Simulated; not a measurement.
# OF2, B3LYP5: a self-consistent calculation at fixed positions

Program: an electronic-structure code (development build), plane waves with its own PAW datasets. The system is an isolated atom, molecule or cluster in a periodic box.

## Input

Lengths are in Å, energies in eV and positions fractional. Keys for the starting density, mixing and convergence are left out.

```yaml
crystal:
  lattice:
    - [11.448728, 0.0, 0.0]
    - [0.0, 11.79142, 0.0]
    - [0.0, 0.0, 12.215181]
  atoms:
    - { symbol: O, position: [0.532767576, 0.529768263, 0.481371061] }
    - { symbol: F, position: [0.505356031, 0.453653334, 0.437915479] }
    - { symbol: F, position: [0.467232424, 0.546346666, 0.562084521] }
kpoints:
  mp_grid: { grid: [1, 1, 1], shift: [0, 0, 0] }
magnetization:
  spin_polarized: false
scf:
  occupations: { method: methfessel_paxton, width: 0.0359 }
hamiltonian:
  pseudopotentials: { kind: paw }
  xc: b3lyp5
basis:
  ecutwfc: 420
```

## Result

- Free energy: -2176.3044 eV per cell, -725.4348 eV per atom (its zero depends on the PAW datasets)
- Valence electrons: 20
- k-points at the start of the run: 1
- Spin: not polarised

Electrons near each atom are the smooth valence density's integral over a sphere (radii in Å: O 0.95, F 0.96). The spheres may overlap, only waves up to 11 Å⁻¹ are summed, and the values aren't ionic charges.

| Atom | Electrons |
|---|---|
| O 1 | 7.15 |
| F 2 | 7.56 |
| F 3 | 7.04 |

Long-wave Fourier components of the smooth valence density, as its integral over the cell times exp(-iG·r), in electrons:

| h k l | d, Å | Re | Im |
|---|---|---|---|
| 0 0 1 | 12.215 | -18.5 | -0.64 |
| 0 1 0 | 11.791 | -18.9 | 1.13 |
| 1 0 0 | 11.449 | -19.3 | 0.02 |
| 0 1 1 | 8.484 | 16.2 | -0.48 |
| 0 1 -1 | 8.484 | 18.9 | -1.71 |
| 1 0 1 | 8.353 | 18.6 | 0.57 |
| 1 0 -1 | 8.353 | 17.1 | -0.76 |
| 1 1 0 | 8.214 | 18.4 | -1.07 |
| 1 -1 0 | 8.214 | 18.0 | 0.99 |
| 1 1 1 | 6.816 | -16.5 | 0.63 |
| 1 1 -1 | 6.816 | -17.7 | 1.60 |
| 1 -1 1 | 6.816 | -18.7 | -1.68 |
| 1 -1 -1 | 6.816 | -14.7 | -0.10 |
| 0 0 2 | 6.108 | 14.6 | 1.21 |

This state isn't known to be the ground state.
